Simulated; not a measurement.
# Br, a composed functional: a self-consistent calculation at fixed positions

Program: an electronic-structure code (development build), plane waves with its own PAW datasets. The system is an isolated atom, molecule or cluster in a periodic box.

## Input

Lengths are in Å, energies in eV and positions fractional. Keys for the starting density, mixing and convergence are left out.

```yaml
crystal:
  lattice:
    - [11.264606, 0.0, 0.0]
    - [0.0, 9.080866, 0.0]
    - [0.0, 0.0, 8.934436]
  atoms:
    - { symbol: Br, position: [0.123958, 0.473568, 0.587287] }
kpoints:
  mp_grid: { grid: [1, 1, 1], shift: [0.0, 0.0, 0.0] }
magnetization:
  spin_polarized: false
scf:
  occupations: { method: methfessel_paxton, width: 0.0199 }
  lower_state_search: "off"
hamiltonian:
  pseudopotentials: { kind: paw }
  xc: { exchange: { b88: 0.24, rpw86: 0.76 }, correlation: lda }
basis:
  ecutwfc: 420
```

## Result

- Free energy: -2850.9016 eV per cell, -2850.9016 eV per atom (its zero depends on the PAW datasets)
- Energy extrapolated to zero smearing: -2850.8994 eV per cell
- Valence electrons: 7
- k-points at the start of the run: 1
- Spin: not polarised

Electrons near each atom are the smooth valence density's integral over a sphere (radii in Å: Br 1.40). The spheres may overlap, only waves up to 11 Å⁻¹ are summed, and the values aren't ionic charges.

| Atom | Electrons |
|---|---|
| Br 1 | 5.69 |

Long-wave Fourier components of the smooth valence density, as its integral over the cell times exp(-iG·r), in electrons:

| h k l | d, Å | Re | Im |
|---|---|---|---|
| 1 0 0 | 11.265 | 4.65 | -4.60 |
| 0 1 0 | 9.081 | -6.22 | -1.04 |
| 0 0 1 | 8.934 | -5.36 | 3.28 |
| 1 1 0 | 7.070 | -4.83 | 3.39 |
| 1 -1 0 | 7.070 | -3.46 | 4.78 |
| 1 0 1 | 7.000 | -1.42 | 5.71 |
| 1 0 -1 | 7.000 | -5.73 | 1.34 |
| 0 1 1 | 6.369 | 5.27 | -2.12 |
| 0 1 -1 | 6.369 | 4.29 | 3.72 |
| 2 0 0 | 5.632 | 0.07 | -5.36 |
| 1 1 1 | 5.544 | 2.11 | -4.87 |
| 1 1 -1 | 5.544 | 5.30 | -0.34 |
| 1 -1 1 | 5.544 | 0.41 | -5.29 |
| 1 -1 -1 | 5.544 | 4.90 | -2.05 |

This state isn't known to be the ground state.
